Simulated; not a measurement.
# CsCdCl3, r2SCAN: a self-consistent calculation at fixed positions

Program: an electronic-structure code (development build), plane waves with its own PAW datasets. The cell is strained, with displaced atoms. It was generated, and needn't be a real material.

## Input

Lengths are in Å, energies in eV and positions fractional. Keys for the starting density, mixing and convergence are left out.

```yaml
crystal:
  lattice:
    - [5.377101, -0.168599, 0.076176]
    - [-0.168599, 5.320202, -0.02597]
    - [0.076176, -0.02597, 5.453844]
  atoms:
    - { symbol: Cs, position: [0.946942, 0.015401, 0.019263] }
    - { symbol: Cd, position: [0.53236, 0.470791, 0.523265] }
    - { symbol: Cl, position: [0.006555, 0.476955, 0.529316] }
    - { symbol: Cl, position: [0.465333, 0.976701, 0.484066] }
    - { symbol: Cl, position: [0.472262, 0.489088, 0.000308] }
kpoints:
  mp_grid: { grid: [4, 4, 4], shift: [0.0, 0.5, 0.5] }
magnetization:
  spin_polarized: false
scf:
  occupations: { method: fermi_dirac }
  lower_state_search: "off"
hamiltonian:
  pseudopotentials: { kind: paw }
  xc: r2scan
basis:
  ecutwfc: 500
```

## Result

- Free energy: -17213.4102 eV per cell, -3442.6820 eV per atom (its zero depends on the PAW datasets)
- Energy extrapolated to zero smearing: -17213.4102 eV per cell
- Valence electrons: 50
- k-points at the start of the run: 32
- Spin: not polarised

Electrons near each atom are the smooth valence density's integral over a sphere (radii in Å: Cs 1.40, Cd 1.40, Cl 1.28). The spheres may overlap, only waves up to 11 Å⁻¹ are summed, and the values aren't ionic charges.

| Atom | Electrons |
|---|---|
| Cs 1 | 6.67 |
| Cd 2 | 18.47 |
| Cl 3 | 6.22 |
| Cl 4 | 6.21 |
| Cl 5 | 6.21 |

Long-wave Fourier components of the smooth valence density, as its integral over the cell times exp(-iG·r), in electrons:

| h k l | d, Å | Re | Im |
|---|---|---|---|
| 0 0 1 | 5.452 | -16.6 | 2.25 |
| 1 0 0 | 5.367 | -16.6 | 2.99 |
| 0 1 0 | 5.312 | -16.5 | -4.10 |
| 1 -1 0 | 3.900 | 13.6 | -2.91 |
| 1 0 1 | 3.879 | 14.0 | -2.64 |
| 0 1 -1 | 3.821 | 13.9 | 6.03 |
| 0 1 1 | 3.789 | 14.9 | -2.00 |
| 1 0 -1 | 3.773 | 14.5 | 0.09 |
| 1 1 0 | 3.663 | 14.7 | -0.33 |
| 1 -1 1 | 3.212 | 2.50 | 7.83 |
| 1 -1 -1 | 3.133 | 0.61 | 5.28 |
| 1 1 1 | 3.059 | 0.07 | 4.83 |
| 1 1 -1 | 3.022 | -0.24 | 2.16 |
| 0 0 2 | 2.726 | 23.2 | -4.69 |

This state isn't known to be the ground state.
